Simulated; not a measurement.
# ZrSi2, PBE: a self-consistent calculation at fixed positions

Program: an electronic-structure code (development build), plane waves with its own PAW datasets. The cell is a crystal's, with a point defect. It was generated, and needn't be a real material.

## Input

Lengths are in Å, energies in eV and positions fractional. Keys for the starting density, mixing and convergence are left out.

```yaml
crystal:
  lattice:
    - [-2.54624, 0.003493, 2.53911]
    - [2.650146, 0.02104, 2.643015]
    - [0.017547, 5.096052, 0.024533]
  atoms:
    - { symbol: Zr, position: [0.008455, 0.017578, 0.014685] }
    - { symbol: Si, position: [0.023038, 0.994456, 0.504255] }
    - { symbol: Si, position: [0.519729, 0.536186, 0.021566] }
kpoints:
  mp_grid: { grid: [5, 5, 4], shift: [0.5, 0.0, 0.5] }
magnetization:
  spin_polarized: false
scf:
  occupations: { method: fermi_dirac }
  lower_state_search: "off"
hamiltonian:
  pseudopotentials: { kind: paw }
  xc: pbe
basis:
  ecutwfc: 420
```

## Result

- Free energy: -5454.0353 eV per cell, -1818.0118 eV per atom (its zero depends on the PAW datasets)
- Energy extrapolated to zero smearing: -5454.0111 eV per cell
- Valence electrons: 20
- k-points at the start of the run: 50
- Spin: not polarised

Electrons near each atom are the smooth valence density's integral over a sphere (radii in Å: Zr 1.40, Si 1.40). The spheres may overlap, only waves up to 11 Å⁻¹ are summed, and the values aren't ionic charges.

| Atom | Electrons |
|---|---|
| Zr 1 | 10.38 |
| Si 2 | 2.98 |
| Si 3 | 3.38 |

Long-wave Fourier components of the smooth valence density, as its integral over the cell times exp(-iG·r), in electrons:

| h k l | d, Å | Re | Im |
|---|---|---|---|
| 0 0 1 | 5.096 | 9.22 | -1.13 |
| 0 1 0 | 3.743 | 7.39 | -0.34 |
| 1 0 0 | 3.596 | 7.14 | -0.41 |
| 0 1 1 | 3.033 | 3.84 | -0.82 |
| 0 1 -1 | 3.000 | 3.89 | -0.02 |
| 1 0 1 | 2.941 | 3.85 | -0.44 |
| 1 0 -1 | 2.935 | 3.87 | 0.35 |
| 1 -1 0 | 2.597 | 6.04 | 0.21 |
| 1 1 0 | 2.589 | 5.90 | -1.05 |
| 0 0 2 | 2.548 | 5.72 | -1.07 |
| 1 -1 -1 | 2.320 | 4.00 | 0.73 |
| 1 1 1 | 2.317 | 3.87 | -1.14 |
| 1 -1 1 | 2.308 | 4.02 | -0.09 |
| 1 1 -1 | 2.300 | 3.97 | -0.33 |

This state isn't known to be the ground state.
